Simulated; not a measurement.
# Ni8Mg4, a composed functional: a self-consistent calculation at fixed positions

Program: an electronic-structure code (development build), plane waves with its own PAW datasets. The cell is a slab in vacuum. It was generated, and needn't be a real material.

## Input

Lengths are in Å, energies in eV and positions fractional. Keys for the starting density, mixing and convergence are left out.

```yaml
crystal:
  lattice:
    - [4.767147, 0.0, 0.0]
    - [2.635109, -3.973643, 0.0]
    - [0.0, 0.0, 17.700019]
  atoms:
    - { symbol: Ni, position: [0.903521, 0.872644, 0.181719] }
    - { symbol: Ni, position: [0.256518, 0.21539, 0.406371] }
    - { symbol: Ni, position: [0.399965, 0.873846, 0.179243] }
    - { symbol: Ni, position: [0.763179, 0.193441, 0.405415] }
    - { symbol: Ni, position: [0.900593, 0.398599, 0.181551] }
    - { symbol: Ni, position: [0.251932, 0.729723, 0.401823] }
    - { symbol: Ni, position: [0.720721, 0.722098, 0.070668] }
    - { symbol: Ni, position: [0.056027, 0.066389, 0.289996] }
    - { symbol: Mg, position: [0.056646, 0.077578, 0.040946] }
    - { symbol: Mg, position: [0.406804, 0.3965, 0.264191] }
    - { symbol: Mg, position: [0.406528, 0.39327, 0.09878] }
    - { symbol: Mg, position: [0.749649, 0.721049, 0.320837] }
kpoints:
  mp_grid: { grid: [5, 5, 1], shift: [0.0, 0.0, 0.0] }
magnetization:
  spin_polarized: false
scf:
  occupations: { method: fermi_dirac }
  lower_state_search: "off"
hamiltonian:
  pseudopotentials: { kind: paw }
  xc: { exchange: { rpw86: 0.6, pbe: 0.4 }, correlation: lda }
basis:
  ecutwfc: 420
```

## Result

- Free energy: -54860.3847 eV per cell, -4571.6987 eV per atom (its zero depends on the PAW datasets)
- Energy extrapolated to zero smearing: -54860.1738 eV per cell
- Valence electrons: 184
- k-points at the start of the run: 13
- Spin: not polarised

Electrons near each atom are the smooth valence density's integral over a sphere (radii in Å: Ni 1.38, Mg 1.40). The spheres may overlap, only waves up to 11 Å⁻¹ are summed, and the values aren't ionic charges.

| Atom | Electrons |
|---|---|
| Ni 1 | 17.99 |
| Ni 2 | 17.63 |
| Ni 3 | 18.09 |
| Ni 4 | 17.80 |
| Ni 5 | 18.11 |
| Ni 6 | 17.82 |
| Ni 7 | 17.69 |
| Ni 8 | 17.95 |
| Mg 9 | 8.99 |
| Mg 10 | 9.20 |
| Mg 11 | 9.13 |
| Mg 12 | 9.13 |

Long-wave Fourier components of the smooth valence density, as the integral over the cell of the density times exp(-iG·r), in electrons:

| h k l | d, Å | Re | Im |
|---|---|---|---|
| 0 0 1 | 17.700 | 2.43 | -131 |
| 0 0 2 | 8.850 | -23.0 | -1.02 |
| 0 0 3 | 5.900 | -6.76 | -43.4 |
| 0 0 4 | 4.425 | -33.7 | 26.3 |
| 1 1 0 | 4.201 | 9.69 | -19.9 |
| 1 1 1 | 4.087 | -34.3 | -18.3 |
| 1 1 -1 | 4.087 | -4.49 | -3.24 |
| 0 1 0 | 3.974 | 19.9 | 1.95 |
| 1 0 0 | 3.973 | 18.7 | -0.44 |
| 0 1 1 | 3.877 | -1.74 | 7.01 |
| 0 1 -1 | 3.877 | -7.52 | 36.3 |
| 1 0 1 | 3.877 | 0.98 | 5.61 |
| 1 0 -1 | 3.877 | 0.90 | 37.1 |
| 1 1 2 | 3.795 | -12.6 | 29.7 |

This state isn't known to be the ground state. Spin polarisation was switched off, and a magnetic state may lie much lower.
